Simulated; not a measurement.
# Ti2P2, r2SCAN: a self-consistent calculation at fixed positions

Program: an electronic-structure code (development build), plane waves with its own PAW datasets. The cell is a known structure type with other elements put in, at an estimated volume. It was generated, and needn't be a real material.

## Input

Lengths are in Å, energies in eV and positions fractional. Keys for the starting density, mixing and convergence are left out.

```yaml
crystal:
  lattice:
    - [2.81456207, 2.81456207, 0.0]
    - [-2.81456207, 2.81456207, 0.0]
    - [0.0, 0.0, 5.62912414]
  atoms:
    - { symbol: Ti, position: [0.0, 0.0, 0.0], spin: 1.0 }
    - { symbol: Ti, position: [0.5, 0.5, 0.5], spin: -1.0 }
    - { symbol: P, position: [0.5, 0.0, 0.25] }
    - { symbol: P, position: [0.0, 0.5, 0.75] }
kpoints:
  mp_grid: { grid: [5, 5, 3], shift: [0.0, 0.0, 0.0] }
magnetization:
  spin_polarized: true
scf:
  occupations: { method: fermi_dirac }
hamiltonian:
  pseudopotentials: { kind: paw }
  xc: r2scan
basis:
  ecutwfc: 500
```

## Result

- Free energy: -6529.6447 eV per cell, -1632.4112 eV per atom (its zero depends on the PAW datasets)
- Energy extrapolated to zero smearing: -6529.5775 eV per cell
- Valence electrons: 34
- k-points at the start of the run: 12
- Spin: collinear, with every site's spin moment under 0.01 μB

Electrons near each atom are the smooth valence density's integral over a sphere (radii in Å: Ti 1.40, P 1.39). The spheres may overlap, only waves up to 11 Å⁻¹ are summed, and the values aren't ionic charges.

| Atom | Electrons |
|---|---|
| Ti 1 | 10.84 |
| Ti 2 | 10.84 |
| P 3 | 4.76 |
| P 4 | 4.76 |

Long-wave Fourier components of the smooth valence density, as its integral over the cell times exp(-iG·r), in electrons:

| h k l | d, Å | Re | Im |
|---|---|---|---|
| 0 1 1 | 3.250 | 15.3 | -4.32 |
| 0 1 -1 | 3.250 | 15.3 | 4.32 |
| 1 0 1 | 3.250 | 15.3 | 4.32 |
| 1 0 -1 | 3.250 | 15.3 | -4.32 |
| 0 0 2 | 2.815 | 10.6 | 0.00 |
| 1 1 0 | 2.815 | 10.6 | 0.00 |
| 1 -1 0 | 2.815 | 10.6 | 0.00 |
| 0 2 0 | 1.990 | 10.2 | 0.00 |
| 1 1 2 | 1.990 | 10.2 | 0.00 |
| 1 1 -2 | 1.990 | 10.2 | 0.00 |
| 1 -1 2 | 1.990 | 10.2 | 0.00 |
| 1 -1 -2 | 1.990 | 10.2 | 0.00 |
| 2 0 0 | 1.990 | 10.2 | 0.00 |
| 1 2 1 | 1.697 | 7.54 | -0.25 |

This state isn't known to be the ground state.
